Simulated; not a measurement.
# Sr4Cl4In6, RPBE: a self-consistent calculation at fixed positions

Program: an electronic-structure code (development build), plane waves with its own PAW datasets. The cell is a known structure type with other elements put in, at an estimated volume. It was generated, and needn't be a real material.

## Input

Lengths are in Å, energies in eV and positions fractional. Keys for the starting density, mixing and convergence are left out.

```yaml
crystal:
  lattice:
    - [0.0, 4.568083, 0.0]
    - [8.660917, -2.284042, 0.0]
    - [-1.104101, 2.284042, -10.298275]
  atoms:
    - { symbol: Sr, position: [0.26694, 0.86979, 0.33591] }
    - { symbol: Sr, position: [0.73306, 0.13021, 0.66409] }
    - { symbol: Sr, position: [0.39248, 0.73675, 0.95179] }
    - { symbol: Sr, position: [0.60752, 0.26325, 0.04821] }
    - { symbol: Cl, position: [0.03802, 0.76172, 0.68568] }
    - { symbol: Cl, position: [0.96198, 0.23828, 0.31432] }
    - { symbol: Cl, position: [0.4113, 0.4737, 0.6511] }
    - { symbol: Cl, position: [0.5887, 0.5263, 0.3489] }
    - { symbol: In, position: [0.07517, 0.02567, 0.87533] }
    - { symbol: In, position: [0.92483, 0.97433, 0.12467] }
    - { symbol: In, position: [0.15194, 0.50662, 0.20274] }
    - { symbol: In, position: [0.84806, 0.49338, 0.79726] }
    - { symbol: In, position: [0.3892, 0.23654, 0.45814] }
    - { symbol: In, position: [0.6108, 0.76346, 0.54186] }
kpoints:
  mp_grid: { grid: [4, 2, 2], shift: [0.5, 0.5, 0.5] }
magnetization:
  spin_polarized: false
scf:
  occupations: { method: gaussian, width: 0.0376 }
  lower_state_search: "off"
hamiltonian:
  pseudopotentials: { kind: paw }
  xc: rpbe
basis:
  ecutwfc: 420
```

## Result

- Free energy: -52178.0539 eV per cell, -3727.0039 eV per atom (its zero depends on the PAW datasets)
- Energy extrapolated to zero smearing: -52178.0498 eV per cell
- Valence electrons: 146
- k-points at the start of the run: 8
- Spin: not polarised

Electrons near each atom are the smooth valence density's integral over a sphere (radii in Å: Sr 1.40, Cl 1.28, In 1.40). The spheres may overlap, only waves up to 11 Å⁻¹ are summed, and the values aren't ionic charges.

| Atom | Electrons |
|---|---|
| Sr 1 | 8.06 |
| Sr 2 | 8.06 |
| Sr 3 | 8.02 |
| Sr 4 | 8.02 |
| Cl 5 | 6.25 |
| Cl 6 | 6.25 |
| Cl 7 | 6.26 |
| Cl 8 | 6.26 |
| In 9 | 11.54 |
| In 10 | 11.54 |
| In 11 | 11.46 |
| In 12 | 11.46 |
| In 13 | 11.44 |
| In 14 | 11.44 |

Long-wave Fourier components of the smooth valence density, as its integral over the cell times exp(-iG·r), in electrons:

| h k l | d, Å | Re | Im |
|---|---|---|---|
| 0 0 1 | 10.298 | -3.71 | 0.00 |
| 0 1 0 | 8.612 | 0.87 | 0.00 |
| 0 1 -1 | 6.983 | 13.5 | 0.00 |
| 0 1 1 | 6.285 | 0.84 | 0.00 |
| 0 0 2 | 5.149 | -5.24 | 0.00 |
| 0 1 -2 | 4.643 | 12.3 | 0.00 |
| 1 0 0 | 4.342 | 3.56 | 0.00 |
| 1 -1 1 | 4.342 | 3.54 | 0.00 |
| 0 2 0 | 4.306 | 4.94 | 0.00 |
| 1 0 1 | 4.293 | 7.94 | 0.00 |
| 1 -1 0 | 4.293 | 7.96 | 0.00 |
| 0 1 2 | 4.225 | 18.4 | 0.00 |
| 0 2 -1 | 4.132 | 14.0 | 0.00 |
| 0 2 1 | 3.830 | 31.4 | 0.00 |

This state isn't known to be the ground state.
